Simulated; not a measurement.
# Ni5Hf, r2SCAN: a self-consistent calculation at fixed positions

Program: an electronic-structure code (development build), plane waves with its own PAW datasets. The cell is a known structure type with other elements put in, then strained and with its atoms displaced. It was generated, and needn't be a real material.

## Input

Lengths are in Å, energies in eV and positions fractional. Keys for the starting density, mixing and convergence are left out.

```yaml
crystal:
  lattice:
    - [4.905707, 0.000182, 0.000171]
    - [-2.452696, 4.241746, 1.6e-05]
    - [0.00014, 9.6e-05, 4.005941]
  atoms:
    - { symbol: Ni, position: [0.480894, 0.997021, 0.515533] }
    - { symbol: Ni, position: [0.506842, 0.496267, 0.502838] }
    - { symbol: Ni, position: [0.981833, 0.498272, 0.501931] }
    - { symbol: Hf, position: [0.991111, 0.992519, 0.022782] }
    - { symbol: Ni, position: [0.331405, 0.664174, 0.998644] }
    - { symbol: Ni, position: [0.660179, 0.326137, 0.987441] }
kpoints:
  mp_grid: { grid: [4, 4, 5], shift: [0.0, 0.0, 0.0] }
magnetization:
  spin_polarized: false
scf:
  occupations: { method: fermi_dirac }
  lower_state_search: "off"
hamiltonian:
  pseudopotentials: { kind: paw }
  xc: r2scan
basis:
  ecutwfc: 500
```

## Result

- Free energy: -44960.4514 eV per cell, -7493.4086 eV per atom (its zero depends on the PAW datasets)
- Energy extrapolated to zero smearing: -44960.3405 eV per cell
- Valence electrons: 116
- k-points at the start of the run: 42
- Spin: not polarised

Electrons near each atom are the smooth valence density's integral over a sphere (radii in Å: Ni 1.38, Hf 1.40). The spheres may overlap, only waves up to 11 Å⁻¹ are summed, and the values aren't ionic charges.

| Atom | Electrons |
|---|---|
| Ni 1 | 17.87 |
| Ni 2 | 17.87 |
| Ni 3 | 17.86 |
| Hf 4 | 23.62 |
| Ni 5 | 17.85 |
| Ni 6 | 17.92 |

Long-wave Fourier components of the smooth valence density, as its integral over the cell times exp(-iG·r), in electrons:

| h k l | d, Å | Re | Im |
|---|---|---|---|
| 1 0 0 | 4.247 | -10.7 | 1.31 |
| 1 -1 0 | 4.247 | -10.2 | -3.97 |
| 0 1 0 | 4.242 | -9.97 | 0.28 |
| 0 0 1 | 4.006 | 4.83 | 0.38 |
| 1 0 1 | 2.914 | 15.8 | -4.39 |
| 1 -1 1 | 2.914 | 17.6 | -0.37 |
| 1 0 -1 | 2.914 | 16.9 | 4.45 |
| 1 -1 -1 | 2.914 | 15.6 | 8.12 |
| 0 1 1 | 2.913 | 18.1 | -1.41 |
| 0 1 -1 | 2.912 | 16.2 | 2.70 |
| 2 -1 0 | 2.453 | 26.9 | 2.87 |
| 1 1 0 | 2.450 | 27.0 | -0.54 |
| 1 -2 0 | 2.450 | 26.9 | -0.19 |
| 2 0 0 | 2.123 | 34.6 | 5.03 |

This state isn't known to be the ground state.
